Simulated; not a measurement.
# Pb3Yb, PBE: a self-consistent calculation at fixed positions

Program: an electronic-structure code (development build), plane waves with its own PAW datasets. The cell is a known structure type with other elements put in, then strained and with its atoms displaced. It was generated, and needn't be a real material.

## Input

Lengths are in Å, energies in eV and positions fractional. Keys for the starting density, mixing and convergence are left out.

```yaml
crystal:
  lattice:
    - [5.072542, -0.055283, 0.020288]
    - [-0.055283, 5.009571, -0.059616]
    - [0.020288, -0.059616, 4.970274]
  atoms:
    - { symbol: Pb, position: [0.024673, 0.483114, 0.492054] }
    - { symbol: Pb, position: [0.474086, 0.996624, 0.516451] }
    - { symbol: Pb, position: [0.484577, 0.503454, 0.991832] }
    - { symbol: Yb, position: [0.976185, 0.020516, 0.975446] }
kpoints:
  mp_grid: { grid: [4, 4, 4], shift: [0.0, 0.0, 0.0] }
magnetization:
  spin_polarized: false
scf:
  occupations: { method: fermi_dirac }
  lower_state_search: "off"
hamiltonian:
  pseudopotentials: { kind: paw }
  xc: pbe
basis:
  ecutwfc: 420
```

## Result

- Free energy: -49515.3731 eV per cell, -12378.8433 eV per atom (its zero depends on the PAW datasets)
- Energy extrapolated to zero smearing: -49515.3198 eV per cell
- Valence electrons: 66
- k-points at the start of the run: 36
- Spin: not polarised

Electrons near each atom are the smooth valence density's integral over a sphere (radii in Å: Pb 1.40, Yb 1.40). The spheres may overlap, only waves up to 11 Å⁻¹ are summed, and the values aren't ionic charges.

| Atom | Electrons |
|---|---|
| Pb 1 | 12.00 |
| Pb 2 | 12.00 |
| Pb 3 | 11.99 |
| Yb 4 | 21.96 |

Long-wave Fourier components of the smooth valence density, as its integral over the cell times exp(-iG·r), in electrons:

| h k l | d, Å | Re | Im |
|---|---|---|---|
| 1 0 0 | 5.072 | 9.34 | -1.48 |
| 0 1 0 | 5.008 | 9.39 | -3.31 |
| 0 0 1 | 4.969 | 9.30 | 4.27 |
| 1 -1 0 | 3.603 | 8.79 | 7.05 |
| 0 1 -1 | 3.570 | 8.51 | -5.00 |
| 1 0 1 | 3.563 | 8.45 | 5.52 |
| 1 0 -1 | 3.536 | 9.02 | 3.56 |
| 1 1 0 | 3.525 | 9.25 | -0.17 |
| 0 1 1 | 3.486 | 9.04 | 2.24 |
| 1 -1 1 | 2.949 | 36.5 | 6.82 |
| 1 1 -1 | 2.891 | 37.1 | -0.66 |
| 1 -1 -1 | 2.886 | 36.8 | 2.02 |
| 1 1 1 | 2.860 | 36.8 | 4.25 |
| 2 0 0 | 2.536 | 31.7 | 5.56 |

This state isn't known to be the ground state.
